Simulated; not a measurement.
# KPtF6Li, PBE: a self-consistent calculation at fixed positions

Program: an electronic-structure code (development build), plane waves with its own PAW datasets. The cell is a crystal's, with a point defect. It was generated, and needn't be a real material.

## Input

Lengths are in Å, energies in eV and positions fractional. Keys for the starting density, mixing and convergence are left out.

```yaml
crystal:
  lattice:
    - [3.672236, 2.097055, 2.413995]
    - [-3.799065, 2.221394, 2.498601]
    - [0.044266, -4.330109, 2.466647]
  atoms:
    - { symbol: K, position: [0.495984, 0.491268, 0.490057] }
    - { symbol: Pt, position: [0.006516, 0.982823, 0.988653] }
    - { symbol: F, position: [0.286041, 0.29019, 0.951293] }
    - { symbol: F, position: [0.950478, 0.272294, 0.281582] }
    - { symbol: F, position: [0.277068, 0.95683, 0.283643] }
    - { symbol: F, position: [0.050591, 0.715418, 0.728231] }
    - { symbol: F, position: [0.727032, 0.737278, 0.062666] }
    - { symbol: F, position: [0.726325, 0.045123, 0.717615] }
    - { symbol: Li, position: [0.989867, 0.983103, 0.502579] }
kpoints:
  mp_grid: { grid: [4, 4, 4], shift: [0.0, 0.0, 0.5] }
magnetization:
  spin_polarized: false
scf:
  occupations: { method: fermi_dirac }
  lower_state_search: "off"
hamiltonian:
  pseudopotentials: { kind: paw }
  xc: pbe
basis:
  ecutwfc: 420
```

## Result

- Free energy: -19116.2753 eV per cell, -2124.0306 eV per atom (its zero depends on the PAW datasets)
- Energy extrapolated to zero smearing: -19116.2753 eV per cell
- Valence electrons: 72
- k-points at the start of the run: 32
- Spin: not polarised

Electrons near each atom are the smooth valence density's integral over a sphere (radii in Å: K 1.40, Pt 1.40, F 0.96, Li 1.40). The spheres may overlap, only waves up to 11 Å⁻¹ are summed, and the values aren't ionic charges.

| Atom | Electrons |
|---|---|
| K 1 | 7.83 |
| Pt 2 | 18.28 |
| F 3 | 6.69 |
| F 4 | 6.72 |
| F 5 | 6.77 |
| F 6 | 6.84 |
| F 7 | 6.78 |
| F 8 | 6.77 |
| Li 9 | 4.19 |

Long-wave Fourier components of the smooth valence density, as its integral over the cell times exp(-iG·r), in electrons:

| h k l | d, Å | Re | Im |
|---|---|---|---|
| 0 1 0 | 4.949 | 17.6 | 1.33 |
| 0 0 1 | 4.881 | 12.4 | 0.14 |
| 1 0 0 | 4.776 | 17.3 | -0.55 |
| 0 1 -1 | 3.797 | 17.0 | 1.23 |
| 1 -1 0 | 3.733 | 21.5 | -1.27 |
| 1 0 -1 | 3.689 | 16.4 | -2.02 |
| 0 1 1 | 3.223 | 6.66 | 2.09 |
| 1 1 0 | 3.201 | 10.7 | 2.86 |
| 1 0 1 | 3.192 | 7.51 | 0.63 |
| 1 -1 1 | 2.980 | 15.4 | -1.52 |
| 1 1 -1 | 2.965 | 15.9 | 0.77 |
| 1 -1 -1 | 2.951 | 15.4 | -0.86 |
| 0 2 0 | 2.475 | 4.44 | 3.49 |
| 1 1 1 | 2.459 | -25.8 | 2.19 |

This state isn't known to be the ground state.
